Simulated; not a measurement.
# BaMg2Li2Si2, PBE: a self-consistent calculation at fixed positions

Program: an electronic-structure code (development build), plane waves with its own PAW datasets. The cell is disordered. It was generated, and needn't be a real material.

## Input

Lengths are in Å, energies in eV and positions fractional. Keys for the starting density, mixing and convergence are left out.

```yaml
crystal:
  lattice:
    - [5.176771, 0.441222, 0.081682]
    - [0.30173, 5.555016, -1.084914]
    - [-0.606922, 0.76473, 6.053003]
  atoms:
    - { symbol: Ba, position: [0.343174, 0.482774, 0.907353] }
    - { symbol: Mg, position: [0.716646, 0.871969, 0.727753] }
    - { symbol: Mg, position: [0.060759, 0.038547, 0.090883] }
    - { symbol: Li, position: [0.96162, 0.217005, 0.530208] }
    - { symbol: Li, position: [0.263187, 0.779982, 0.457436] }
    - { symbol: Si, position: [0.647939, 0.847881, 0.218713] }
    - { symbol: Si, position: [0.421216, 0.244498, 0.374381] }
kpoints:
  mp_grid: { grid: [4, 3, 3], shift: [0.0, 0.0, 0.0] }
magnetization:
  spin_polarized: false
scf:
  occupations: { method: fermi_dirac }
  lower_state_search: "off"
hamiltonian:
  pseudopotentials: { kind: paw }
  xc: pbe
basis:
  ecutwfc: 420
```

## Result

- Free energy: -11477.6356 eV per cell, -1639.6622 eV per atom (its zero depends on the PAW datasets)
- Energy extrapolated to zero smearing: -11477.5822 eV per cell
- Valence electrons: 44
- k-points at the start of the run: 19
- Spin: not polarised

Electrons near each atom are the smooth valence density's integral over a sphere (radii in Å: Ba 1.40, Mg 1.40, Li 1.40, Si 1.40). The spheres may overlap, only waves up to 11 Å⁻¹ are summed, and the values aren't ionic charges.

| Atom | Electrons |
|---|---|
| Ba 1 | 7.41 |
| Mg 2 | 8.81 |
| Mg 3 | 8.92 |
| Li 4 | 2.59 |
| Li 5 | 2.62 |
| Si 6 | 3.07 |
| Si 7 | 3.08 |

Long-wave Fourier components of the smooth valence density, as its integral over the cell times exp(-iG·r), in electrons:

| h k l | d, Å | Re | Im |
|---|---|---|---|
| 0 0 1 | 6.103 | 5.92 | 2.76 |
| 0 1 0 | 5.606 | 10.4 | 2.91 |
| 1 0 0 | 5.139 | 0.69 | -1.27 |
| 0 1 -1 | 4.265 | 5.90 | 1.96 |
| 1 0 -1 | 4.061 | 9.83 | -0.35 |
| 1 1 0 | 4.058 | 2.10 | 3.35 |
| 0 1 1 | 4.005 | -4.44 | -3.71 |
| 1 0 1 | 3.813 | -3.57 | -8.82 |
| 1 -1 0 | 3.567 | 14.0 | 10.5 |
| 1 1 -1 | 3.539 | 12.7 | 7.03 |
| 1 1 1 | 3.239 | -2.13 | -6.70 |
| 1 -1 -1 | 3.085 | 16.8 | -1.08 |
| 1 -1 1 | 3.074 | 0.94 | 1.20 |
| 0 0 2 | 3.051 | -0.27 | -4.27 |

This state isn't known to be the ground state.
